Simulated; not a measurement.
# H4Zn12, PBE: a self-consistent calculation at fixed positions

Program: an electronic-structure code (development build), plane waves with its own PAW datasets. The cell is a slab in vacuum. It was generated, and needn't be a real material.

## Input

Lengths are in Å, energies in eV and positions fractional. Keys for the starting density, mixing and convergence are left out.

```yaml
crystal:
  lattice:
    - [3.467787, 0.0, 0.0]
    - [0.279679, -16.255103, 0.0]
    - [0.0, 0.0, 15.360682]
  atoms:
    - { symbol: H, position: [0.098069, 0.791423, 0.074616] }
    - { symbol: H, position: [0.574901, 0.345286, 0.169903] }
    - { symbol: H, position: [0.570883, 0.529955, 0.080044] }
    - { symbol: H, position: [0.080976, 0.084154, 0.174997] }
    - { symbol: Zn, position: [0.648664, 0.891595, 0.023977] }
    - { symbol: Zn, position: [0.11082, 0.444763, 0.126738] }
    - { symbol: Zn, position: [0.642753, 0.391495, 0.020131] }
    - { symbol: Zn, position: [0.105483, 0.941834, 0.124963] }
    - { symbol: Zn, position: [0.125744, 0.144403, 0.019161] }
    - { symbol: Zn, position: [0.620859, 0.698014, 0.126284] }
    - { symbol: Zn, position: [0.144771, 0.652314, 0.018212] }
    - { symbol: Zn, position: [0.589557, 0.192389, 0.129242] }
    - { symbol: Zn, position: [0.118251, 0.288466, 0.082353] }
    - { symbol: Zn, position: [0.615557, 0.834361, 0.186542] }
    - { symbol: Zn, position: [0.612207, 0.043634, 0.075511] }
    - { symbol: Zn, position: [0.107031, 0.589148, 0.166251] }
kpoints:
  mp_grid: { grid: [5, 2, 1], shift: [0.0, 0.0, 0.0] }
magnetization:
  spin_polarized: false
scf:
  occupations: { method: fermi_dirac }
  lower_state_search: "off"
hamiltonian:
  pseudopotentials: { kind: paw }
  xc: pbe
basis:
  ecutwfc: 420
```

## Result

- Free energy: -39880.5970 eV per cell, -2492.5373 eV per atom (its zero depends on the PAW datasets)
- Energy extrapolated to zero smearing: -39880.5010 eV per cell
- Valence electrons: 148
- k-points at the start of the run: 6
- Spin: not polarised

Electrons near each atom are the smooth valence density's integral over a sphere (radii in Å: H 0.66, Zn 1.40). The spheres may overlap, only waves up to 11 Å⁻¹ are summed, and the values aren't ionic charges.

| Atom | Electrons |
|---|---|
| H 1 | 0.52 |
| H 2 | 0.52 |
| H 3 | 0.52 |
| H 4 | 0.51 |
| Zn 5 | 11.14 |
| Zn 6 | 11.18 |
| Zn 7 | 11.14 |
| Zn 8 | 11.38 |
| Zn 9 | 11.26 |
| Zn 10 | 11.31 |
| Zn 11 | 11.09 |
| Zn 12 | 11.28 |
| Zn 13 | 11.37 |
| Zn 14 | 11.13 |
| Zn 15 | 11.35 |
| Zn 16 | 11.22 |

Long-wave Fourier components of the smooth valence density, as its integral over the cell times exp(-iG·r), in electrons:

| h k l | d, Å | Re | Im |
|---|---|---|---|
| 0 1 0 | 16.255 | 4.88 | 2.31 |
| 0 0 1 | 15.361 | 114 | -74.7 |
| 0 1 1 | 11.165 | 12.2 | -5.51 |
| 0 1 -1 | 11.165 | -2.09 | -3.42 |
| 0 2 0 | 8.128 | -2.97 | 0.13 |
| 0 0 2 | 7.680 | 41.2 | -95.9 |
| 0 2 1 | 7.184 | -0.69 | 0.74 |
| 0 2 -1 | 7.184 | -2.60 | -2.59 |
| 0 1 2 | 6.944 | 6.23 | -17.5 |
| 0 1 -2 | 6.944 | 4.65 | -12.0 |
| 0 2 2 | 5.582 | -0.09 | -0.98 |
| 0 2 -2 | 5.582 | 0.74 | -2.60 |
| 0 3 0 | 5.418 | 3.84 | 7.41 |
| 0 0 3 | 5.120 | -11.7 | -62.6 |

This state isn't known to be the ground state.
